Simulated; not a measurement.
# Cu2Si2Ho2, PBE: a self-consistent calculation at fixed positions

Program: an electronic-structure code (development build), plane waves with its own PAW datasets. The cell is disordered. It was generated, and needn't be a real material.

## Input

Lengths are in Å, energies in eV and positions fractional. Keys for the starting density, mixing and convergence are left out.

```yaml
crystal:
  lattice:
    - [4.703861, 0.211657, -0.420307]
    - [-0.456344, 4.66531, -0.700637]
    - [0.322918, -0.195405, 5.286833]
  atoms:
    - { symbol: Cu, position: [0.538952, 0.420638, 0.3004] }
    - { symbol: Cu, position: [0.062199, 0.66135, 0.379176] }
    - { symbol: Si, position: [0.699426, 0.96083, 0.096517] }
    - { symbol: Si, position: [0.105327, 0.169641, 0.41549] }
    - { symbol: Ho, position: [0.242307, 0.5456, 0.864099] }
    - { symbol: Ho, position: [0.603596, 0.989758, 0.599925] }
kpoints:
  mp_grid: { grid: [4, 4, 4], shift: [0.0, 0.5, 0.5] }
magnetization:
  spin_polarized: false
scf:
  occupations: { method: fermi_dirac }
  lower_state_search: "off"
hamiltonian:
  pseudopotentials: { kind: paw }
  xc: pbe
basis:
  ecutwfc: 420
```

## Result

- Free energy: -37156.1730 eV per cell, -6192.6955 eV per atom (its zero depends on the PAW datasets)
- Energy extrapolated to zero smearing: -37155.5212 eV per cell
- Valence electrons: 88
- k-points at the start of the run: 32
- Spin: not polarised

Electrons near each atom are the smooth valence density's integral over a sphere (radii in Å: Cu 1.40, Si 1.40, Ho 1.40). The spheres may overlap, only waves up to 11 Å⁻¹ are summed, and the values aren't ionic charges.

| Atom | Electrons |
|---|---|
| Cu 1 | 18.66 |
| Cu 2 | 18.75 |
| Si 3 | 3.35 |
| Si 4 | 3.51 |
| Ho 5 | 19.01 |
| Ho 6 | 19.21 |

Long-wave Fourier components of the smooth valence density, as its integral over the cell times exp(-iG·r), in electrons:

| h k l | d, Å | Re | Im |
|---|---|---|---|
| 0 0 1 | 5.200 | -20.7 | -7.36 |
| 1 0 0 | 4.721 | -12.5 | -8.17 |
| 0 1 0 | 4.649 | -19.4 | 10.7 |
| 0 1 -1 | 3.850 | -8.91 | -19.1 |
| 1 0 -1 | 3.563 | -2.95 | -9.68 |
| 1 0 1 | 3.431 | 8.56 | -14.0 |
| 1 -1 0 | 3.389 | -15.8 | 6.31 |
| 1 1 0 | 3.240 | 2.57 | 40.2 |
| 0 1 1 | 3.178 | -11.9 | 11.1 |
| 1 -1 1 | 2.998 | -19.6 | -0.80 |
| 1 1 -1 | 2.970 | 9.23 | 8.18 |
| 1 -1 -1 | 2.704 | 37.0 | 21.1 |
| 0 0 2 | 2.600 | -7.40 | 22.0 |
| 1 1 1 | 2.572 | 6.99 | -21.9 |

This state isn't known to be the ground state.
